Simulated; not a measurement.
# Ba2Tl3O4Ge2, LDA: a self-consistent calculation at fixed positions

Program: an electronic-structure code (development build), plane waves with its own PAW datasets. The cell is a known structure type with other elements put in, at an estimated volume. It was generated, and needn't be a real material.

## Input

Lengths are in Å, energies in eV and positions fractional. Keys for the starting density, mixing and convergence are left out.

```yaml
crystal:
  lattice:
    - [0.0, 5.784566, 0.0]
    - [5.784566, 0.0, 0.0]
    - [2.892283, 2.892283, -7.238833]
  atoms:
    - { symbol: Ba, position: [0.36, 0.36, 0.28] }
    - { symbol: Ba, position: [0.64, 0.64, 0.72] }
    - { symbol: Tl, position: [0.5, 0.0, 0.0] }
    - { symbol: Tl, position: [0.0, 0.5, 0.0] }
    - { symbol: Tl, position: [0.0, 0.0, 0.0] }
    - { symbol: O, position: [0.25, 0.25, 0.0] }
    - { symbol: O, position: [0.25, 0.75, 0.0] }
    - { symbol: O, position: [0.75, 0.75, 0.0] }
    - { symbol: O, position: [0.75, 0.25, 0.0] }
    - { symbol: Ge, position: [0.75, 0.25, 0.5] }
    - { symbol: Ge, position: [0.25, 0.75, 0.5] }
kpoints:
  mp_grid: { grid: [4, 4, 3], shift: [0.0, 0.0, 0.0] }
magnetization:
  spin_polarized: false
scf:
  occupations: { method: fermi_dirac }
  lower_state_search: "off"
hamiltonian:
  pseudopotentials: { kind: paw }
  xc: lda
basis:
  ecutwfc: 420
```

## Result

- Free energy: -55642.7181 eV per cell, -5058.4289 eV per atom (its zero depends on the PAW datasets)
- Energy extrapolated to zero smearing: -55642.6467 eV per cell
- Valence electrons: 111
- k-points at the start of the run: 17
- Spin: not polarised

Electrons near each atom are the smooth valence density's integral over a sphere (radii in Å: Ba 1.40, Tl 1.40, O 0.95, Ge 1.40). The spheres may overlap, only waves up to 11 Å⁻¹ are summed, and the values aren't ionic charges.

| Atom | Electrons |
|---|---|
| Ba 1 | 7.37 |
| Ba 2 | 7.37 |
| Tl 3 | 11.90 |
| Tl 4 | 11.90 |
| Tl 5 | 11.82 |
| O 6 | 5.75 |
| O 7 | 5.75 |
| O 8 | 5.75 |
| O 9 | 5.75 |
| Ge 10 | 12.61 |
| Ge 11 | 12.61 |

Long-wave Fourier components of the smooth valence density, as its integral over the cell times exp(-iG·r), in electrons:

| h k l | d, Å | Re | Im |
|---|---|---|---|
| 0 0 1 | 7.239 | 27.9 | 0.00 |
| 0 1 0 | 5.372 | 1.59 | 0.00 |
| 0 1 1 | 5.372 | 1.59 | 0.00 |
| 1 0 0 | 5.372 | 1.59 | 0.00 |
| 1 0 1 | 5.372 | 1.59 | 0.00 |
| 1 1 1 | 4.090 | -20.9 | 0.00 |
| 1 -1 0 | 4.090 | -20.9 | 0.00 |
| 0 1 2 | 3.706 | 16.5 | 0.00 |
| 0 1 -1 | 3.706 | 16.5 | 0.00 |
| 1 0 2 | 3.706 | 16.5 | 0.00 |
| 1 0 -1 | 3.706 | 16.5 | 0.00 |
| 0 0 2 | 3.619 | 56.7 | 0.00 |
| 1 1 0 | 3.561 | 11.3 | 0.00 |
| 1 1 2 | 3.561 | 11.3 | 0.00 |

This state isn't known to be the ground state.
